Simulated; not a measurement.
# O4TbBi2I, PBE: a self-consistent calculation at fixed positions

Program: an electronic-structure code (development build), plane waves with its own PAW datasets. The cell is strained, with displaced atoms. It was generated, and needn't be a real material.

## Input

Lengths are in Å, energies in eV and positions fractional. Keys for the starting density, mixing and convergence are left out.

```yaml
crystal:
  lattice:
    - [3.909087, -0.021162, -0.011134]
    - [-0.021162, 4.008876, -0.006851]
    - [-0.027235, -0.016758, 9.693242]
  atoms:
    - { symbol: O, position: [0.470983, 0.001155, 0.85414] }
    - { symbol: O, position: [0.009599, 0.505084, 0.855819] }
    - { symbol: O, position: [0.48113, 0.964514, 0.152021] }
    - { symbol: O, position: [0.998241, 0.485097, 0.142659] }
    - { symbol: Tb, position: [0.987606, 0.012636, 0.999211], spin: 6.0 }
    - { symbol: Bi, position: [0.480905, 0.49115, 0.736853] }
    - { symbol: Bi, position: [0.519805, 0.47271, 0.254858] }
    - { symbol: I, position: [0.996417, 0.000651, 0.506998] }
kpoints:
  mp_grid: { grid: [5, 5, 2], shift: [0.0, 0.0, 0.5] }
magnetization:
  spin_polarized: true
  magnetic_field: 119.45
scf:
  occupations: { method: fermi_dirac }
hamiltonian:
  pseudopotentials: { kind: paw }
  xc: pbe
basis:
  ecutwfc: 420
```

## Result

- Free energy: -44524.4027 eV per cell, -5565.5503 eV per atom (its zero depends on the PAW datasets)
- Energy extrapolated to zero smearing: -44524.3320 eV per cell
- Valence electrons: 90
- k-points at the start of the run: 25
- Spin: collinear
- Total spin moment of the cell: about 6.0 μB

Electrons near each atom are the smooth valence density's integral over a sphere (radii in Å: O 0.95, Tb 1.40, Bi 1.40, I 1.40). The spheres may overlap, only waves up to 11 Å⁻¹ are summed, and the values aren't ionic charges. The spin moments are the program's own, from other spheres that don't overlap.

| Atom | Electrons | Spin moment, μB |
|---|---|---|
| O 1 | 5.65 | 0.02 |
| O 2 | 5.66 | 0.01 |
| O 3 | 5.67 | 0.01 |
| O 4 | 5.68 | 0.01 |
| Tb 5 | 16.69 | 5.87 |
| Bi 6 | 12.68 | 0.00 |
| Bi 7 | 12.73 | 0.00 |
| I 8 | 15.12 | 0.00 |

Long-wave Fourier components of the smooth valence density, as its integral over the cell times exp(-iG·r), in electrons:

| h k l | d, Å | Re | Im |
|---|---|---|---|
| 0 0 1 | 9.693 | 14.4 | 0.67 |
| 0 0 2 | 4.846 | 0.74 | -2.09 |
| 0 1 0 | 4.009 | 6.42 | -2.61 |
| 1 0 0 | 3.909 | 6.57 | -0.42 |
| 0 1 -1 | 3.709 | 2.84 | -0.89 |
| 0 1 1 | 3.700 | 1.55 | -0.04 |
| 1 0 -1 | 3.632 | 0.13 | -1.02 |
| 1 0 1 | 3.618 | 5.59 | 0.55 |
| 0 0 3 | 3.231 | -13.1 | 2.24 |
| 0 1 -2 | 3.094 | 37.0 | 0.33 |
| 0 1 2 | 3.084 | 37.8 | 0.82 |
| 1 0 -2 | 3.051 | 37.7 | 1.61 |
| 1 0 2 | 3.034 | 38.4 | 1.46 |
| 1 -1 0 | 2.814 | 17.4 | 0.42 |

This state isn't known to be the ground state. An open f shell has many self-consistent states, and a run often ends in a higher one.
